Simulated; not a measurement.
# Si2Ru2Lu, HSE06: a self-consistent calculation at fixed positions

Program: an electronic-structure code (development build), plane waves with its own PAW datasets. The cell is a known structure type with other elements put in, then strained and with its atoms displaced. It was generated, and needn't be a real material.

## Input

Lengths are in Å, energies in eV and positions fractional. Keys for the starting density, mixing and convergence are left out.

```yaml
crystal:
  lattice:
    - [-0.082714, 4.227793, -0.006365]
    - [4.150979, -0.082714, 0.049121]
    - [1.977452, 2.079884, -4.825256]
  atoms:
    - { symbol: Si, position: [0.383647, 0.385909, 0.259466] }
    - { symbol: Si, position: [0.626162, 0.643658, 0.757386] }
    - { symbol: Ru, position: [0.78564, 0.280013, 0.478075], spin: 2.0 }
    - { symbol: Ru, position: [0.241233, 0.74892, 0.507253], spin: 2.0 }
    - { symbol: Lu, position: [0.010032, 0.994722, 0.97734] }
kpoints:
  mp_grid: { grid: [3, 3, 2], shift: [0, 0, 0] }
magnetization:
  spin_polarized: true
scf:
  occupations: { method: fermi_dirac }
hamiltonian:
  pseudopotentials: { kind: paw }
  xc: hse06
basis:
  ecutwfc: 420
```

## Result

The hybrid ran on the mesh above. Its free energy and density were then corrected to a 5×5×4 mesh, by adding the change that a PBE run showed between the two meshes.

- Free energy: -27769.9644 eV per cell, -5553.9929 eV per atom (its zero depends on the PAW datasets)
- Valence electrons: 65
- k-points at the start of the run: 10
- Spin: collinear
- Total spin moment of the cell: about 0.1 μB

Electrons near each atom are the smooth valence density's integral over a sphere (radii in Å: Si 1.40, Ru 1.40, Lu 1.40). The spheres may overlap, only waves up to 11 Å⁻¹ are summed, and the values aren't ionic charges. The spin moments are the program's own, from other spheres that don't overlap.

| Atom | Electrons | Spin moment, μB |
|---|---|---|
| Si 1 | 3.97 | 0.00 |
| Si 2 | 3.77 | 0.00 |
| Ru 3 | 15.42 | 0.02 |
| Ru 4 | 15.43 | 0.04 |
| Lu 5 | 22.73 | 0.01 |

Long-wave Fourier components of the smooth valence density, as its integral over the cell times exp(-iG·r), in electrons:

| h k l | d, Å | Re | Im |
|---|---|---|---|
| 0 0 1 | 4.846 | -5.30 | 1.79 |
| 1 0 1 | 3.877 | 15.7 | 1.81 |
| 1 0 0 | 3.870 | 20.0 | -1.41 |
| 0 1 0 | 3.846 | 14.5 | 1.10 |
| 0 1 1 | 3.781 | 16.5 | 3.75 |
| 1 -1 0 | 3.020 | -0.17 | -1.63 |
| 1 1 1 | 2.903 | 0.19 | 3.95 |
| 1 -1 1 | 2.585 | 32.0 | 1.56 |
| 0 1 -1 | 2.578 | 19.5 | -2.16 |
| 1 0 2 | 2.569 | 15.3 | 3.29 |
| 1 0 -1 | 2.563 | 12.3 | -2.65 |
| 1 -1 -1 | 2.542 | 31.0 | -4.26 |
| 0 1 2 | 2.520 | 16.7 | 4.63 |
| 1 1 0 | 2.507 | 30.4 | -3.13 |

This state isn't known to be the ground state.
